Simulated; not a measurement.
# As2CaZn2, r2SCAN: a self-consistent calculation at fixed positions

Program: an electronic-structure code (development build), plane waves with its own PAW datasets. The cell is strained, with displaced atoms. It was generated, and needn't be a real material.

## Input

Lengths are in Å, energies in eV and positions fractional. Keys for the starting density, mixing and convergence are left out.

```yaml
crystal:
  lattice:
    - [4.182079, 0.013297, -0.018218]
    - [-2.079524, 3.691974, -0.089816]
    - [-0.030684, -0.192394, 6.871385]
  atoms:
    - { symbol: As, position: [0.321969, 0.646643, 0.251685] }
    - { symbol: As, position: [0.673291, 0.341227, 0.739019] }
    - { symbol: Ca, position: [0.004004, 0.004286, 0.99453] }
    - { symbol: Zn, position: [0.312028, 0.640819, 0.632465] }
    - { symbol: Zn, position: [0.671351, 0.346529, 0.380743] }
kpoints:
  mp_grid: { grid: [5, 5, 3], shift: [0.0, 0.5, 0.0] }
magnetization:
  spin_polarized: false
scf:
  occupations: { method: cold, width: 0.015 }
  lower_state_search: "off"
hamiltonian:
  pseudopotentials: { kind: paw }
  xc: r2scan
basis:
  ecutwfc: 500
```

## Result

- Free energy: -18206.0284 eV per cell, -3641.2057 eV per atom (its zero depends on the PAW datasets)
- Energy extrapolated to zero smearing: -18206.0284 eV per cell
- Valence electrons: 64
- k-points at the start of the run: 38
- Spin: not polarised

Electrons near each atom are the smooth valence density's integral over a sphere (radii in Å: As 1.40, Ca 1.40, Zn 1.40). The spheres may overlap, only waves up to 11 Å⁻¹ are summed, and the values aren't ionic charges.

| Atom | Electrons |
|---|---|
| As 1 | 14.27 |
| As 2 | 14.34 |
| Ca 3 | 8.42 |
| Zn 4 | 11.28 |
| Zn 5 | 11.28 |

Long-wave Fourier components of the smooth valence density, as the integral over the cell of the density times exp(-iG·r), in electrons:

| h k l | d, Å | Re | Im |
|---|---|---|---|
| 0 0 1 | 6.864 | -7.99 | 0.87 |
| 0 1 0 | 3.694 | -17.9 | -1.13 |
| 1 0 0 | 3.649 | -11.7 | -0.72 |
| 1 -1 0 | 3.630 | -12.9 | 0.16 |
| 0 0 2 | 3.432 | -15.9 | -0.83 |
| 0 1 -1 | 3.330 | 6.36 | 0.91 |
| 1 0 -1 | 3.269 | 19.4 | -1.20 |
| 1 -1 1 | 3.235 | 19.7 | 0.48 |
| 1 -1 -1 | 3.183 | 4.31 | 1.67 |
| 0 1 1 | 3.181 | 20.9 | 1.23 |
| 1 0 1 | 3.177 | 3.84 | -0.59 |
| 0 1 -2 | 2.586 | 4.29 | -2.21 |
| 1 0 -2 | 2.544 | 25.3 | 1.12 |
| 1 -1 2 | 2.518 | 25.4 | -0.35 |

This state isn't known to be the ground state.
